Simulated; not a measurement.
# HfZn2Cl6, a composed functional +U: a self-consistent calculation at fixed positions

Program: an electronic-structure code (development build), plane waves with its own PAW datasets. The cell is a known structure type with other elements put in, at an estimated volume. It was generated, and needn't be a real material.

## Input

Lengths are in Å, energies in eV and positions fractional. Keys for the starting density, mixing and convergence are left out.

```yaml
crystal:
  lattice:
    - [3.368864, 5.835041, 0.0]
    - [-3.368864, 5.835041, 0.0]
    - [0.0, 0.0, 5.272088]
  atoms:
    - { symbol: Hf, position: [0.0, 0.0, 0.0] }
    - { symbol: Zn, position: [0.3333, 0.3334, 0.692] }
    - { symbol: Zn, position: [0.6667, 0.6666, 0.308] }
    - { symbol: Cl, position: [0.16, 0.68, 0.198] }
    - { symbol: Cl, position: [0.16, 0.16, 0.198] }
    - { symbol: Cl, position: [0.68, 0.16, 0.198] }
    - { symbol: Cl, position: [0.84, 0.32, 0.802] }
    - { symbol: Cl, position: [0.32, 0.84, 0.802] }
    - { symbol: Cl, position: [0.84, 0.84, 0.802] }
kpoints:
  mp_grid: { grid: [3, 3, 4], shift: [0.0, 0.0, 0.5] }
magnetization:
  spin_polarized: false
scf:
  occupations: { method: fermi_dirac, width: 0.0207 }
  lower_state_search: "off"
hamiltonian:
  pseudopotentials: { kind: paw }
  xc: { exchange: r2scan, correlation: pbesol }
  hubbard:
    projectors: all-electron-ortho-atomic
    sites: [{ species: Hf, l: d, u_eff: 1.04 }]
basis:
  ecutwfc: 500
```

## Result

- Free energy: -28927.8226 eV per cell, -3214.2025 eV per atom (its zero depends on the PAW datasets)
- Energy extrapolated to zero smearing: -28927.8168 eV per cell
- Valence electrons: 92
- k-points at the start of the run: 12
- Spin: not polarised

Electrons near each atom are the smooth valence density's integral over a sphere (radii in Å: Hf 1.40, Zn 1.40, Cl 1.28). The spheres may overlap, only waves up to 11 Å⁻¹ are summed, and the values aren't ionic charges.

| Atom | Electrons |
|---|---|
| Hf 1 | 25.61 |
| Zn 2 | 10.57 |
| Zn 3 | 10.57 |
| Cl 4 | 6.50 |
| Cl 5 | 6.50 |
| Cl 6 | 6.50 |
| Cl 7 | 6.50 |
| Cl 8 | 6.50 |
| Cl 9 | 6.50 |

Eigenvalues of the Hubbard occupation matrices (for one spin):

- Hf 1 5d: 0.23 0.25 0.25 0.38 0.38

Long-wave Fourier components of the smooth valence density, as its integral over the cell times exp(-iG·r), in electrons:

| h k l | d, Å | Re | Im |
|---|---|---|---|
| 0 1 0 | 5.835 | 19.9 | 0.00 |
| 1 0 0 | 5.835 | 19.9 | 0.00 |
| 1 1 0 | 5.835 | 19.9 | 0.00 |
| 0 0 1 | 5.272 | 25.8 | 0.00 |
| 0 1 1 | 3.912 | 33.5 | 0.00 |
| 0 1 -1 | 3.912 | 17.1 | 0.00 |
| 1 0 1 | 3.912 | 33.5 | 0.00 |
| 1 0 -1 | 3.912 | 17.1 | 0.00 |
| 1 1 1 | 3.912 | 17.1 | 0.00 |
| 1 1 -1 | 3.912 | 33.5 | 0.00 |
| 1 -1 0 | 3.369 | 28.2 | 0.00 |
| 1 2 0 | 3.369 | 28.2 | 0.00 |
| 2 1 0 | 3.369 | 28.2 | 0.00 |
| 0 2 0 | 2.917 | -1.30 | 0.00 |

This state isn't known to be the ground state.
